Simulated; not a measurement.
# Na4O8Rh3, PBE +U: a self-consistent calculation at fixed positions

Program: an electronic-structure code (development build), plane waves with its own PAW datasets. The cell is a crystal's, with a point defect. It was generated, and needn't be a real material.

## Input

Lengths are in Å, energies in eV and positions fractional. Keys for the starting density, mixing and convergence are left out.

```yaml
crystal:
  lattice:
    - [4.652536, 2.757312, -0.072095]
    - [-3.00547, 5.347965, -0.005359]
    - [2.995578, -1.793534, 5.119902]
  atoms:
    - { symbol: Na, position: [0.02832, 0.027914, 0.029753] }
    - { symbol: Na, position: [0.964673, 0.549797, 0.018014] }
    - { symbol: Na, position: [0.526405, 0.219329, 0.953001] }
    - { symbol: Na, position: [0.462495, 0.753165, 0.984773] }
    - { symbol: O, position: [0.25206, 0.140959, 0.692099] }
    - { symbol: O, position: [0.249958, 0.585623, 0.711931] }
    - { symbol: O, position: [0.804943, 0.290982, 0.626702] }
    - { symbol: O, position: [0.774109, 0.874031, 0.688528] }
    - { symbol: O, position: [0.237233, 0.151775, 0.291416] }
    - { symbol: O, position: [0.257935, 0.710095, 0.34827] }
    - { symbol: O, position: [0.708702, 0.450884, 0.294814] }
    - { symbol: O, position: [0.81918, 0.8837, 0.276412] }
    - { symbol: Rh, position: [0.994772, 0.986657, 0.457992], spin: 1.0 }
    - { symbol: Rh, position: [0.484532, 0.231215, 0.477807], spin: 1.0 }
    - { symbol: Rh, position: [0.472433, 0.745564, 0.524686], spin: 1.0 }
kpoints:
  mp_grid: { grid: [4, 4, 4], shift: [0.0, 0.0, 0.0] }
magnetization:
  spin_polarized: true
scf:
  occupations: { method: tetrahedron }
hamiltonian:
  pseudopotentials: { kind: paw }
  xc: pbe
  hubbard:
    sites: [{ species: Rh, l: d, u_eff: 2.5 }]
    projectors: all-electron-ortho-atomic
basis:
  ecutwfc: 420
```

## Result

- Free energy: -29677.0006 eV per cell, -1978.4667 eV per atom (its zero depends on the PAW datasets)
- Valence electrons: 135
- k-points at the start of the run: 36
- Spin: collinear
- Total spin moment of the cell: about 1.0 μB

Electrons near each atom are the smooth valence density's integral over a sphere (radii in Å: Na 1.40, O 0.95, Rh 1.40). The spheres may overlap, only waves up to 11 Å⁻¹ are summed, and the values aren't ionic charges. The spin moments are the program's own, from other spheres that don't overlap.

| Atom | Electrons | Spin moment, μB |
|---|---|---|
| Na 1 | 8.61 | 0.00 |
| Na 2 | 8.94 | 0.00 |
| Na 3 | 8.62 | 0.00 |
| Na 4 | 8.57 | 0.00 |
| O 5 | 5.71 | 0.01 |
| O 6 | 5.59 | 0.01 |
| O 7 | 5.73 | 0.25 |
| O 8 | 5.62 | -0.08 |
| O 9 | 5.71 | 0.04 |
| O 10 | 5.82 | 0.09 |
| O 11 | 5.65 | -0.11 |
| O 12 | 6.11 | 0.14 |
| Rh 13 | 18.41 | 0.43 |
| Rh 14 | 16.70 | 0.07 |
| Rh 15 | 17.12 | -0.20 |

Long-wave Fourier components of the smooth valence density, as its integral over the cell times exp(-iG·r), in electrons:

| h k l | d, Å | Re | Im |
|---|---|---|---|
| 0 1 -1 | 5.270 | -13.8 | 5.15 |
| 0 1 0 | 5.264 | 19.2 | 2.33 |
| 1 0 0 | 5.144 | -10.2 | -4.61 |
| 0 0 1 | 5.140 | -27.0 | -3.67 |
| 1 0 1 | 4.371 | 13.8 | -5.10 |
| 1 1 0 | 4.055 | 15.4 | 0.52 |
| 1 -1 1 | 3.967 | -22.8 | -11.4 |
| 1 1 -1 | 3.450 | -10.6 | 2.96 |
| 1 -1 0 | 3.391 | 10.2 | -3.92 |
| 1 0 -1 | 3.179 | 8.21 | 9.08 |
| 0 2 -1 | 3.067 | 10.5 | 1.38 |
| 0 1 -2 | 2.993 | 6.28 | -2.12 |
| 0 1 1 | 2.990 | -8.07 | -1.58 |
| 1 1 1 | 2.971 | -14.4 | -6.44 |

This state isn't known to be the ground state.
